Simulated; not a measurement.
# CoTe3C4, r2SCAN: a self-consistent calculation at fixed positions

Program: an electronic-structure code (development build), plane waves with its own PAW datasets. The cell is a known structure type with other elements put in, then strained and with its atoms displaced. It was generated, and needn't be a real material.

## Input

Lengths are in Å, energies in eV and positions fractional. Keys for the starting density, mixing and convergence are left out.

```yaml
crystal:
  lattice:
    - [-0.053753, 5.021856, -0.015024]
    - [3.811935, -0.041709, 0.010309]
    - [1.860874, 2.510674, -6.870093]
  atoms:
    - { symbol: Co, position: [0.005142, 0.529117, 0.004381] }
    - { symbol: Te, position: [0.517345, 0.002235, 0.995371] }
    - { symbol: Te, position: [0.806154, 0.79893, 0.37763] }
    - { symbol: Te, position: [0.209267, 0.186457, 0.610315] }
    - { symbol: C, position: [0.447152, 0.62407, 0.752936] }
    - { symbol: C, position: [0.760361, 0.662054, 0.76581] }
    - { symbol: C, position: [0.540296, 0.337298, 0.24882] }
    - { symbol: C, position: [0.187331, 0.364393, 0.269801] }
kpoints:
  mp_grid: { grid: [4, 5, 3], shift: [0.0, 0.5, 0.5] }
magnetization:
  spin_polarized: false
scf:
  occupations: { method: fermi_dirac }
  lower_state_search: "off"
hamiltonian:
  pseudopotentials: { kind: paw }
  xc: r2scan
basis:
  ecutwfc: 500
```

## Result

- Free energy: -27105.4857 eV per cell, -3388.1857 eV per atom (its zero depends on the PAW datasets)
- Energy extrapolated to zero smearing: -27105.3795 eV per cell
- Valence electrons: 81
- k-points at the start of the run: 31
- Spin: not polarised

Electrons near each atom are the smooth valence density's integral over a sphere (radii in Å: Co 1.39, Te 1.40, C 1.06). The spheres may overlap, only waves up to 11 Å⁻¹ are summed, and the values aren't ionic charges.

| Atom | Electrons |
|---|---|
| Co 1 | 16.18 |
| Te 2 | 13.91 |
| Te 3 | 13.85 |
| Te 4 | 13.88 |
| C 5 | 3.55 |
| C 6 | 3.56 |
| C 7 | 3.45 |
| C 8 | 3.44 |

Long-wave Fourier components of the smooth valence density, as its integral over the cell times exp(-iG·r), in electrons:

| h k l | d, Å | Re | Im |
|---|---|---|---|
| 0 0 1 | 6.868 | 9.00 | -0.81 |
| 1 0 1 | 4.725 | 8.34 | -0.25 |
| 1 0 0 | 4.707 | 5.37 | 0.49 |
| 0 1 0 | 3.678 | -1.80 | 2.59 |
| 0 1 1 | 3.667 | -3.19 | 4.02 |
| 0 0 2 | 3.434 | 15.7 | 1.19 |
| 1 0 2 | 3.393 | -11.9 | -1.00 |
| 1 0 -1 | 3.373 | -11.2 | 4.11 |
| 1 -1 0 | 3.068 | 1.32 | -2.21 |
| 1 1 1 | 3.005 | 1.40 | 4.93 |
| 0 1 -1 | 2.937 | -12.3 | 2.00 |
| 0 1 2 | 2.922 | -13.9 | 0.82 |
| 1 -1 1 | 2.809 | -34.0 | 0.55 |
| 1 -1 -1 | 2.793 | -33.1 | -0.72 |

This state isn't known to be the ground state.
